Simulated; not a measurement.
# I2CH2Sr2ZnF2, r2SCAN: a self-consistent calculation at fixed positions

Program: an electronic-structure code (development build), plane waves with its own PAW datasets. The cell is a stack of two films. It was generated, and needn't be a real material.

## Input

Lengths are in Å, energies in eV and positions fractional. Keys for the starting density, mixing and convergence are left out.

```yaml
crystal:
  lattice:
    - [4.177677, 0.000709, -0.000116]
    - [1.641789, 6.912442, -0.000391]
    - [-0.000236, -0.000425, 8.49957]
  atoms:
    - { symbol: I, position: [0.984224, 0.956991, 0.034642] }
    - { symbol: I, position: [0.15952, 0.452829, 0.148852] }
    - { symbol: C, position: [0.49882, 0.830357, 0.448927] }
    - { symbol: H, position: [0.571437, 0.794459, 0.325755] }
    - { symbol: H, position: [0.259743, 0.831323, 0.446691] }
    - { symbol: Sr, position: [0.400492, 0.444948, 0.909012] }
    - { symbol: Sr, position: [0.78973, 0.701525, 0.607371] }
    - { symbol: Zn, position: [0.099906, 0.05103, 0.741329] }
    - { symbol: F, position: [0.217983, 0.796884, 0.826069] }
    - { symbol: F, position: [0.937094, 0.338583, 0.688178] }
kpoints:
  mp_grid: { grid: [5, 3, 2], shift: [0.0, 0.0, 0.0] }
magnetization:
  spin_polarized: false
scf:
  occupations: { method: fermi_dirac }
  lower_state_search: "off"
hamiltonian:
  pseudopotentials: { kind: paw }
  xc: r2scan
basis:
  ecutwfc: 500
```

## Result

- Free energy: -27390.5441 eV per cell, -2739.0544 eV per atom (its zero depends on the PAW datasets)
- Energy extrapolated to zero smearing: -27390.5174 eV per cell
- Valence electrons: 86
- k-points at the start of the run: 16
- Spin: not polarised

Electrons near each atom are the smooth valence density's integral over a sphere (radii in Å: I 1.40, C 1.06, H 0.66, Sr 1.40, Zn 1.40, F 0.96). The spheres may overlap, only waves up to 11 Å⁻¹ are summed, and the values aren't ionic charges.

| Atom | Electrons |
|---|---|
| I 1 | 15.14 |
| I 2 | 15.46 |
| C 3 | 4.40 |
| H 4 | 0.84 |
| H 5 | 1.00 |
| Sr 6 | 8.46 |
| Sr 7 | 8.58 |
| Zn 8 | 11.28 |
| F 9 | 6.79 |
| F 10 | 6.70 |

Long-wave Fourier components of the smooth valence density, as its integral over the cell times exp(-iG·r), in electrons:

| h k l | d, Å | Re | Im |
|---|---|---|---|
| 0 0 1 | 8.500 | 20.3 | 15.2 |
| 0 1 0 | 6.912 | 1.37 | 6.78 |
| 0 1 -1 | 5.363 | 1.45 | -15.5 |
| 0 1 1 | 5.362 | -0.20 | 5.03 |
| 0 0 2 | 4.250 | -2.89 | -15.6 |
| 1 0 0 | 4.064 | 26.5 | -16.6 |
| 1 1 0 | 3.922 | 8.46 | -0.89 |
| 1 0 -1 | 3.667 | 12.6 | -20.7 |
| 1 0 1 | 3.667 | 10.6 | -8.75 |
| 0 1 -2 | 3.620 | 11.0 | 2.75 |
| 0 1 2 | 3.620 | -0.83 | 16.3 |
| 1 1 -1 | 3.562 | -0.41 | 5.00 |
| 1 1 1 | 3.561 | 32.7 | 31.4 |
| 0 2 0 | 3.456 | 16.1 | 18.9 |

This state isn't known to be the ground state.
